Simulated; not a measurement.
# Se4I4As4, r2SCAN: a self-consistent calculation at fixed positions

Program: an electronic-structure code (development build), plane waves with its own PAW datasets. The cell matches entry 1530126 of the Crystallography Open Database, at 1.040 times its volume per atom.

## Input

Lengths are in Å, energies in eV and positions fractional. Keys for the starting density, mixing and convergence are left out.

```yaml
crystal:
  lattice:
    - [8.956739, 0.0, 0.0]
    - [0.0, 4.244799, 0.0]
    - [-0.668528, 0.0, 9.88262]
  atoms:
    - { symbol: Se, position: [0.097, 0.0389, 0.1814] }
    - { symbol: Se, position: [0.403, 0.5389, 0.3186] }
    - { symbol: Se, position: [0.903, 0.9611, 0.8186] }
    - { symbol: Se, position: [0.597, 0.4611, 0.6814] }
    - { symbol: I, position: [0.2758, 0.4894, 0.9181] }
    - { symbol: I, position: [0.2242, 0.9894, 0.5819] }
    - { symbol: I, position: [0.7242, 0.5106, 0.0819] }
    - { symbol: I, position: [0.7758, 0.0106, 0.4181] }
    - { symbol: As, position: [0.3579, 0.1378, 0.1392] }
    - { symbol: As, position: [0.1421, 0.6378, 0.3608] }
    - { symbol: As, position: [0.6421, 0.8622, 0.8608] }
    - { symbol: As, position: [0.8579, 0.3622, 0.6392] }
kpoints:
  mp_grid: { grid: [2, 4, 2], shift: [0.0, 0.5, 0.0] }
magnetization:
  spin_polarized: false
scf:
  occupations: { method: fermi_dirac }
  lower_state_search: "off"
hamiltonian:
  pseudopotentials: { kind: paw }
  xc: r2scan
basis:
  ecutwfc: 500
```

## Result

- Free energy: -71485.0539 eV per cell, -5957.0878 eV per atom (its zero depends on the PAW datasets)
- Energy extrapolated to zero smearing: -71485.0538 eV per cell
- Valence electrons: 192
- k-points at the start of the run: 8
- Spin: not polarised

Electrons near each atom are the smooth valence density's integral over a sphere (radii in Å: Se 1.40, I 1.40, As 1.40). The spheres may overlap, only waves up to 11 Å⁻¹ are summed, and the values aren't ionic charges.

| Atom | Electrons |
|---|---|
| Se 1 | 14.98 |
| Se 2 | 14.98 |
| Se 3 | 14.98 |
| Se 4 | 14.98 |
| I 5 | 15.05 |
| I 6 | 15.05 |
| I 7 | 15.05 |
| I 8 | 15.05 |
| As 9 | 13.83 |
| As 10 | 13.83 |
| As 11 | 13.83 |
| As 12 | 13.83 |

Long-wave Fourier components of the smooth valence density, as the integral over the cell of the density times exp(-iG·r), in electrons:

| h k l | d, Å | Re | Im |
|---|---|---|---|
| 1 0 -1 | 6.863 | 23.3 | 0.00 |
| 1 0 1 | 6.416 | -43.3 | 0.00 |
| 0 0 2 | 4.941 | -15.9 | 0.00 |
| 2 0 0 | 4.468 | -41.7 | 0.00 |
| 0 1 1 | 3.900 | -3.11 | 0.00 |
| 0 1 -1 | 3.900 | -3.11 | 0.00 |
| 1 1 0 | 3.834 | 28.7 | 0.00 |
| 1 -1 0 | 3.834 | 28.7 | 0.00 |
| 1 1 -1 | 3.610 | -29.2 | 0.00 |
| 1 -1 -1 | 3.610 | 29.2 | 0.00 |
| 1 1 1 | 3.540 | -14.8 | 0.00 |
| 1 -1 1 | 3.540 | 14.8 | 0.00 |
| 2 0 -2 | 3.431 | -26.4 | 0.00 |
| 0 1 2 | 3.220 | -36.5 | 0.00 |

This state isn't known to be the ground state.
